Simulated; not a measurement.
# Ba2Mn2O6, PBE +U: a self-consistent calculation at fixed positions

Program: an electronic-structure code (development build), plane waves with its own PAW datasets. The cell is a known structure type with other elements put in, at an estimated volume. It was generated, and needn't be a real material.

## Input

Lengths are in Å, energies in eV and positions fractional. Keys for the starting density, mixing and convergence are left out.

```yaml
crystal:
  lattice:
    - [3.995366, 0.010888, 3.984419]
    - [0.010918, 3.984429, 0.0]
    - [3.97353, -0.010888, -3.984419]
  atoms:
    - { symbol: Ba, position: [0.0, 0.0, 0.0] }
    - { symbol: Ba, position: [0.5, 0.0, 0.5] }
    - { symbol: Mn, position: [0.4847, 0.4847, 0.0], spin: 4.5 }
    - { symbol: Mn, position: [0.9847, 0.4847, 0.5], spin: -4.5 }
    - { symbol: O, position: [0.26355, 0.5088, 0.24525] }
    - { symbol: O, position: [0.76355, 0.5088, 0.74525] }
    - { symbol: O, position: [0.26355, 0.5088, 0.75475] }
    - { symbol: O, position: [0.76355, 0.5088, 0.25475] }
    - { symbol: O, position: [0.0088, 0.0183, 0.5] }
    - { symbol: O, position: [0.5088, 0.0183, 0.0] }
kpoints:
  mp_grid: { grid: [3, 5, 3], shift: [0.5, 0.5, 0.0] }
magnetization:
  spin_polarized: true
scf:
  occupations: { method: fermi_dirac, width: 0.0115 }
hamiltonian:
  pseudopotentials: { kind: paw }
  xc: pbe
  hubbard:
    projectors: all-electron-ortho-atomic
    sites: [{ species: Mn, l: d, u_eff: 5.42 }]
    double_counting: amf
basis:
  ecutwfc: 420
```

## Result

- Free energy: -23111.7544 eV per cell, -2311.1754 eV per atom (its zero depends on the PAW datasets)
- Energy extrapolated to zero smearing: -23111.7544 eV per cell
- Valence electrons: 86
- k-points at the start of the run: 16
- Spin: collinear
- Total spin moment of the cell: about 0.0 μB

Electrons near each atom are the smooth valence density's integral over a sphere (radii in Å: Ba 1.40, Mn 1.40, O 0.95). The spheres may overlap, only waves up to 11 Å⁻¹ are summed, and the values aren't ionic charges. The spin moments are the program's own, from other spheres that don't overlap.

| Atom | Electrons | Spin moment, μB |
|---|---|---|
| Ba 1 | 7.45 | 0.00 |
| Ba 2 | 7.45 | 0.00 |
| Mn 3 | 15.20 | 0.52 |
| Mn 4 | 15.20 | -0.52 |
| O 5 | 5.66 | 0.06 |
| O 6 | 5.66 | -0.06 |
| O 7 | 5.66 | 0.06 |
| O 8 | 5.66 | -0.06 |
| O 9 | 5.66 | -0.13 |
| O 10 | 5.66 | 0.13 |

Long-wave Fourier components of the smooth valence density, as the integral over the cell of the density times exp(-iG·r), in electrons:

| h k l | d, Å | Re | Im |
|---|---|---|---|
| 1 0 -1 | 3.984 | -23.0 | -2.33 |
| 1 0 1 | 3.984 | -23.0 | -2.33 |
| 0 1 0 | 3.984 | -23.0 | -2.33 |
| 2 0 0 | 2.821 | 16.8 | 5.83 |
| 1 1 1 | 2.821 | 16.8 | 5.83 |
| 1 1 -1 | 2.821 | 16.8 | 5.83 |
| 0 0 2 | 2.814 | 16.9 | 0.00 |
| 1 -1 1 | 2.814 | 16.9 | 0.00 |
| 1 -1 -1 | 2.814 | 16.9 | 0.00 |
| 2 1 0 | 2.307 | 8.36 | -9.83 |
| 2 -1 0 | 2.298 | 8.17 | -3.30 |
| 0 1 2 | 2.298 | 8.17 | -3.30 |
| 0 1 -2 | 2.298 | 8.17 | -3.30 |
| 2 0 -2 | 1.992 | 34.0 | 0.11 |

This state isn't known to be the ground state.
